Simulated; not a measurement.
# Co2Sb2S2, PBE: a self-consistent calculation at fixed positions

Program: an electronic-structure code (development build), plane waves with its own PAW datasets. The cell is strained, with displaced atoms. It was generated, and needn't be a real material.

## Input

Lengths are in Å, energies in eV and positions fractional. Keys for the starting density, mixing and convergence are left out.

```yaml
crystal:
  lattice:
    - [4.795097, 0.008645, 0.001284]
    - [0.010382, 5.83895, -0.010043]
    - [0.000951, -0.006192, 3.601927]
  atoms:
    - { symbol: Co, position: [0.294975, 0.009059, 0.945467] }
    - { symbol: Co, position: [0.735209, 0.516727, 0.498623] }
    - { symbol: Sb, position: [0.053024, 0.367643, 0.013195] }
    - { symbol: Sb, position: [0.97154, 0.88312, 0.487659] }
    - { symbol: S, position: [0.469231, 0.608702, 0.038919] }
    - { symbol: S, position: [0.550938, 0.162925, 0.436561] }
kpoints:
  mp_grid: { grid: [4, 3, 5], shift: [0.0, 0.0, 0.0] }
magnetization:
  spin_polarized: false
scf:
  occupations: { method: fermi_dirac }
  lower_state_search: "off"
hamiltonian:
  pseudopotentials: { kind: paw }
  xc: pbe
basis:
  ecutwfc: 420
```

## Result

- Free energy: -25026.7688 eV per cell, -4171.1281 eV per atom (its zero depends on the PAW datasets)
- Energy extrapolated to zero smearing: -25026.7411 eV per cell
- Valence electrons: 76
- k-points at the start of the run: 31
- Spin: not polarised

Electrons near each atom are the smooth valence density's integral over a sphere (radii in Å: Co 1.39, Sb 1.40, S 1.32). The spheres may overlap, only waves up to 11 Å⁻¹ are summed, and the values aren't ionic charges.

| Atom | Electrons |
|---|---|
| Co 1 | 17.08 |
| Co 2 | 17.33 |
| Sb 3 | 13.30 |
| Sb 4 | 13.26 |
| S 5 | 5.52 |
| S 6 | 5.45 |

Long-wave Fourier components of the smooth valence density, as its integral over the cell times exp(-iG·r), in electrons:

| h k l | d, Å | Re | Im |
|---|---|---|---|
| 0 1 0 | 5.839 | -0.29 | -1.17 |
| 1 0 0 | 4.795 | 8.91 | -0.71 |
| 1 1 0 | 3.712 | -5.28 | -22.0 |
| 1 -1 0 | 3.699 | 3.91 | -22.7 |
| 0 0 1 | 3.602 | -0.65 | 0.79 |
| 0 1 -1 | 3.070 | 9.00 | -15.3 |
| 0 1 1 | 3.061 | 8.45 | -6.59 |
| 0 2 0 | 2.919 | 24.0 | 8.52 |
| 1 0 1 | 2.881 | 1.60 | -30.0 |
| 1 0 -1 | 2.879 | -6.82 | -28.0 |
| 1 1 -1 | 2.587 | -17.1 | -9.76 |
| 1 -1 1 | 2.584 | -7.82 | 13.6 |
| 1 1 1 | 2.583 | -8.60 | -12.4 |
| 1 -1 -1 | 2.577 | -15.5 | 15.2 |

This state isn't known to be the ground state.
